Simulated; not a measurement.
# Y2W2C3, PBE with spin-orbit coupling: a self-consistent calculation at fixed positions

Program: an electronic-structure code (development build), plane waves with its own PAW datasets. The cell is a known structure type with other elements put in, then strained and with its atoms displaced. It was generated, and needn't be a real material.

## Input

Lengths are in Å, energies in eV and positions fractional. Keys for the starting density, mixing and convergence are left out.

```yaml
crystal:
  lattice:
    - [0.018372, 3.276413, -0.016662]
    - [5.808804, -1.605731, -0.054639]
    - [2.270688, 0.038632, -5.208683]
  atoms:
    - { symbol: "Y", position: [0.397355, 0.785529, 0.822226] }
    - { symbol: "Y", position: [0.595262, 0.20243, 0.193711] }
    - { symbol: W, position: [0.149412, 0.316772, 0.674368] }
    - { symbol: W, position: [0.835765, 0.687242, 0.324127] }
    - { symbol: C, position: [0.233395, 0.48879, 0.27086] }
    - { symbol: C, position: [0.75084, 0.506686, 0.722994] }
    - { symbol: C, position: [0.9921, 0.995235, 0.000308] }
kpoints:
  mp_grid: { grid: [6, 4, 4], shift: [0.0, 0.0, 0.5] }
magnetization:
  noncollinear: true
  spin_orbit: true
scf:
  occupations: { method: gaussian, width: 0.0179 }
hamiltonian:
  pseudopotentials: { kind: paw_fr }
  xc: pbe
basis:
  ecutwfc: 420
```

## Result

- Free energy: -29272.6598 eV per cell, -4181.8085 eV per atom (its zero depends on the PAW datasets)
- Energy extrapolated to zero smearing: -29272.6598 eV per cell
- Valence electrons: 62
- k-points at the start of the run: 48
- Spin: spinor wavefunctions, with every site's spin moment under 0.01 μB

Electrons near each atom are the smooth valence density's integral over a sphere (radii in Å: Y 1.40, W 1.40, C 1.06). The spheres may overlap, only waves up to 11 Å⁻¹ are summed, and the values aren't ionic charges.

| Atom | Electrons |
|---|---|
| Y 1 | 9.13 |
| Y 2 | 9.09 |
| W 3 | 13.03 |
| W 4 | 13.05 |
| C 5 | 4.05 |
| C 6 | 4.09 |
| C 7 | 4.05 |

Long-wave Fourier components of the smooth valence density, as its integral over the cell times exp(-iG·r), in electrons:

| h k l | d, Å | Re | Im |
|---|---|---|---|
| 0 1 0 | 5.308 | -7.92 | 0.29 |
| 0 0 1 | 5.184 | -1.06 | -0.40 |
| 0 1 1 | 4.825 | 12.7 | 0.11 |
| 1 0 0 | 3.136 | 2.31 | 0.33 |
| 1 -1 0 | 3.125 | 2.38 | 0.69 |
| 0 1 -1 | 3.124 | 4.63 | 1.21 |
| 0 2 1 | 2.891 | -10.6 | 0.03 |
| 1 0 1 | 2.853 | 6.65 | 0.07 |
| 0 1 2 | 2.830 | -8.87 | 0.86 |
| 1 -1 -1 | 2.818 | 7.30 | 0.46 |
| 0 2 0 | 2.654 | -10.2 | -0.12 |
| 0 0 2 | 2.592 | -14.9 | 0.35 |
| 1 -1 1 | 2.554 | -13.6 | -0.02 |
| 1 0 -1 | 2.540 | -13.3 | -0.81 |

This state isn't known to be the ground state.
